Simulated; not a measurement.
# Ga2CaAl2, a composed functional: a self-consistent calculation at fixed positions

Program: an electronic-structure code (development build), plane waves with its own PAW datasets. The cell is strained, with displaced atoms. It was generated, and needn't be a real material.

## Input

Lengths are in Å, energies in eV and positions fractional. Keys for the starting density, mixing and convergence are left out.

```yaml
crystal:
  lattice:
    - [0.027012, 4.372666, -0.042822]
    - [4.364892, 0.027012, -0.054612]
    - [2.26626, 2.254969, -5.818238]
  atoms:
    - { symbol: Ga, position: [0.321784, 0.357535, 0.24798] }
    - { symbol: Ga, position: [0.616952, 0.597528, 0.779716] }
    - { symbol: Ca, position: [0.976411, 0.004368, 0.005124] }
    - { symbol: Al, position: [0.752046, 0.274765, 0.506438] }
    - { symbol: Al, position: [0.248274, 0.742215, 0.48859] }
kpoints:
  mp_grid: { grid: [3, 3, 2], shift: [0, 0, 0] }
magnetization:
  spin_polarized: false
scf:
  occupations: { method: methfessel_paxton, width: 0.0115 }
hamiltonian:
  pseudopotentials: { kind: paw }
  xc:
    exchange: pbe
    correlation: pbe
    exx: { coeff: 0.165, omega: 0.287 }
basis:
  ecutwfc: 420
```

## Result

The hybrid ran on the mesh above. Its free energy and density were then corrected to a 5×5×3 mesh, by adding the change that a PBE run showed between the two meshes.

- Free energy: -10460.7655 eV per cell, -2092.1531 eV per atom (its zero depends on the PAW datasets)
- Valence electrons: 42
- k-points at the start of the run: 10
- Spin: not polarised

Electrons near each atom are the smooth valence density's integral over a sphere (radii in Å: Ga 1.40, Ca 1.40, Al 1.40). The spheres may overlap, only waves up to 11 Å⁻¹ are summed, and the values aren't ionic charges.

| Atom | Electrons |
|---|---|
| Ga 1 | 12.17 |
| Ga 2 | 12.05 |
| Ca 3 | 8.32 |
| Al 4 | 2.03 |
| Al 5 | 2.01 |

Long-wave Fourier components of the smooth valence density, as its integral over the cell times exp(-iG·r), in electrons:

| h k l | d, Å | Re | Im |
|---|---|---|---|
| 0 0 1 | 5.767 | 6.54 | -0.52 |
| 0 1 1 | 4.115 | -8.58 | -1.29 |
| 1 0 1 | 4.114 | -11.3 | -1.10 |
| 1 0 0 | 4.062 | -5.52 | -1.39 |
| 0 1 0 | 4.049 | -8.54 | -2.34 |
| 1 1 1 | 3.107 | 22.1 | 5.01 |
| 1 -1 0 | 3.070 | 22.6 | 1.85 |
| 0 1 2 | 2.921 | 15.6 | -0.82 |
| 1 0 2 | 2.915 | 13.2 | 0.61 |
| 0 0 2 | 2.884 | -11.1 | 2.72 |
| 1 0 -1 | 2.860 | 17.9 | 4.57 |
| 0 1 -1 | 2.850 | 15.9 | 2.47 |
| 1 1 2 | 2.772 | 11.0 | 1.10 |
| 1 -1 -1 | 2.714 | 4.19 | 0.89 |

This state isn't known to be the ground state.
